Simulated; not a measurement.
# Li4Cl4O8, RPBE: a self-consistent calculation at fixed positions

Program: an electronic-structure code (development build), plane waves with its own PAW datasets. The cell is strained, with displaced atoms. It was generated, and needn't be a real material.

## Input

Lengths are in Å, energies in eV and positions fractional. Keys for the starting density, mixing and convergence are left out.

```yaml
crystal:
  lattice:
    - [4.649238, 0.004034, 0.001918]
    - [0.004034, 4.61758, -0.006581]
    - [0.004183, -0.014351, 10.118155]
  atoms:
    - { symbol: Li, position: [0.228169, 0.722899, 0.248964] }
    - { symbol: Li, position: [0.788504, 0.242839, 0.765649] }
    - { symbol: Li, position: [0.770728, 0.255083, 0.243448] }
    - { symbol: Li, position: [0.210436, 0.753385, 0.749114] }
    - { symbol: Cl, position: [0.755301, 0.762607, 0.076958] }
    - { symbol: Cl, position: [0.728617, 0.745096, 0.569045] }
    - { symbol: Cl, position: [0.226882, 0.227058, 0.426686] }
    - { symbol: Cl, position: [0.272938, 0.250284, 0.944493] }
    - { symbol: O, position: [0.574249, 0.577163, 0.171088] }
    - { symbol: O, position: [0.919046, 0.602016, 0.646447] }
    - { symbol: O, position: [0.922173, 0.952409, 0.180721] }
    - { symbol: O, position: [0.586074, 0.905795, 0.662624] }
    - { symbol: O, position: [0.060296, 0.463447, 0.350402] }
    - { symbol: O, position: [0.456449, 0.457387, 0.849925] }
    - { symbol: O, position: [0.410258, 0.038721, 0.342759] }
    - { symbol: O, position: [0.04315, 0.052025, 0.852025] }
kpoints:
  mp_grid: { grid: [4, 4, 2], shift: [0.5, 0.0, 0.5] }
magnetization:
  spin_polarized: false
scf:
  occupations: { method: methfessel_paxton, width: 0.0991 }
  lower_state_search: "off"
hamiltonian:
  pseudopotentials: { kind: paw }
  xc: rpbe
basis:
  ecutwfc: 420
```

## Result

- Free energy: -9695.9040 eV per cell, -605.9940 eV per atom (its zero depends on the PAW datasets)
- Energy extrapolated to zero smearing: -9695.9040 eV per cell
- Valence electrons: 88
- k-points at the start of the run: 16
- Spin: not polarised

Electrons near each atom are the smooth valence density's integral over a sphere (radii in Å: Li 1.40, Cl 1.28, O 0.95). The spheres may overlap, only waves up to 11 Å⁻¹ are summed, and the values aren't ionic charges.

| Atom | Electrons |
|---|---|
| Li 1 | 4.24 |
| Li 2 | 3.77 |
| Li 3 | 4.19 |
| Li 4 | 3.65 |
| Cl 5 | 7.52 |
| Cl 6 | 9.35 |
| Cl 7 | 7.86 |
| Cl 8 | 6.96 |
| O 9 | 5.88 |
| O 10 | 6.24 |
| O 11 | 5.86 |
| O 12 | 6.19 |
| O 13 | 5.88 |
| O 14 | 5.74 |
| O 15 | 5.94 |
| O 16 | 5.71 |

Long-wave Fourier components of the smooth valence density, as its integral over the cell times exp(-iG·r), in electrons:

| h k l | d, Å | Re | Im |
|---|---|---|---|
| 0 0 1 | 10.118 | -0.66 | -2.00 |
| 0 0 2 | 5.059 | -13.2 | 1.27 |
| 1 0 0 | 4.649 | 1.71 | 2.66 |
| 0 1 0 | 4.618 | 1.11 | 4.68 |
| 1 0 1 | 4.226 | -3.42 | -0.74 |
| 1 0 -1 | 4.223 | 0.38 | 1.18 |
| 0 1 -1 | 4.205 | 1.56 | -2.45 |
| 0 1 1 | 4.196 | -0.98 | -2.96 |
| 1 0 2 | 3.425 | 24.5 | -1.51 |
| 1 0 -2 | 3.422 | -26.7 | -3.57 |
| 0 1 -2 | 3.415 | -25.5 | -3.47 |
| 0 1 2 | 3.406 | 23.4 | -2.72 |
| 0 0 3 | 3.373 | -0.20 | 4.05 |
| 1 1 0 | 3.279 | -11.2 | -1.42 |

This state isn't known to be the ground state.
